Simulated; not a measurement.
# Ba6Sn2O2, a composed functional: a self-consistent calculation at fixed positions

Program: an electronic-structure code (development build), plane waves with its own PAW datasets. The cell is strained, with displaced atoms. It was generated, and needn't be a real material.

## Input

Lengths are in Å, energies in eV and positions fractional. Keys for the starting density, mixing and convergence are left out.

```yaml
crystal:
  lattice:
    - [0.031643, 7.45988, -0.032199]
    - [7.497792, 0.031643, -0.028701]
    - [3.785014, 3.768531, -5.347777]
  atoms:
    - { symbol: Ba, position: [0.262336, 0.230124, 0.490127] }
    - { symbol: Ba, position: [0.74954, 0.768263, 0.500331] }
    - { symbol: Ba, position: [0.259326, 0.258977, 0.960771] }
    - { symbol: Ba, position: [0.246555, 0.730036, 0.022153] }
    - { symbol: Ba, position: [0.738994, 0.742744, 0.025055] }
    - { symbol: Ba, position: [0.769119, 0.255192, 0.984721] }
    - { symbol: Sn, position: [0.251388, 0.733001, 0.508857] }
    - { symbol: Sn, position: [0.726064, 0.243625, 0.51087] }
    - { symbol: O, position: [0.998668, 0.998462, 0.996983] }
    - { symbol: O, position: [0.505761, 0.508846, 0.001384] }
kpoints:
  mp_grid: { grid: [3, 3, 4], shift: [0.5, 0.0, 0.5] }
magnetization:
  spin_polarized: false
scf:
  occupations: { method: fermi_dirac, width: 0.0195 }
  lower_state_search: "off"
hamiltonian:
  pseudopotentials: { kind: paw }
  xc: { exchange: { pbe: 0.72, slater: 0.28 }, correlation: pbesol }
basis:
  ecutwfc: 420
```

## Result

- Free energy: -48458.5013 eV per cell, -4845.8501 eV per atom (its zero depends on the PAW datasets)
- Energy extrapolated to zero smearing: -48458.5013 eV per cell
- Valence electrons: 100
- k-points at the start of the run: 18
- Spin: not polarised

Electrons near each atom are the smooth valence density's integral over a sphere (radii in Å: Ba 1.40, Sn 1.40, O 0.95). The spheres may overlap, only waves up to 11 Å⁻¹ are summed, and the values aren't ionic charges.

| Atom | Electrons |
|---|---|
| Ba 1 | 7.43 |
| Ba 2 | 7.43 |
| Ba 3 | 7.44 |
| Ba 4 | 7.44 |
| Ba 5 | 7.44 |
| Ba 6 | 7.44 |
| Sn 7 | 12.29 |
| Sn 8 | 12.29 |
| O 9 | 5.64 |
| O 10 | 5.62 |

Long-wave Fourier components of the smooth valence density, as the integral over the cell of the density times exp(-iG·r), in electrons:

| h k l | d, Å | Re | Im |
|---|---|---|---|
| 0 1 1 | 6.150 | 1.54 | 0.59 |
| 1 0 1 | 6.131 | 3.27 | 0.59 |
| 0 1 0 | 6.106 | -0.97 | 0.28 |
| 1 0 0 | 6.082 | -2.44 | 0.09 |
| 0 0 1 | 5.317 | 0.97 | 1.40 |
| 1 1 1 | 5.310 | 1.30 | -3.26 |
| 1 -1 0 | 5.266 | 1.29 | 1.04 |
| 1 1 2 | 3.779 | 20.6 | -1.41 |
| 0 2 1 | 3.749 | 19.7 | 0.58 |
| 1 -1 1 | 3.743 | 20.0 | 0.64 |
| 1 -1 -1 | 3.740 | 20.0 | 2.27 |
| 1 1 0 | 3.736 | 19.9 | 2.69 |
| 2 0 1 | 3.730 | 19.8 | 1.50 |
| 1 2 2 | 3.215 | -3.70 | 0.90 |

This state isn't known to be the ground state.
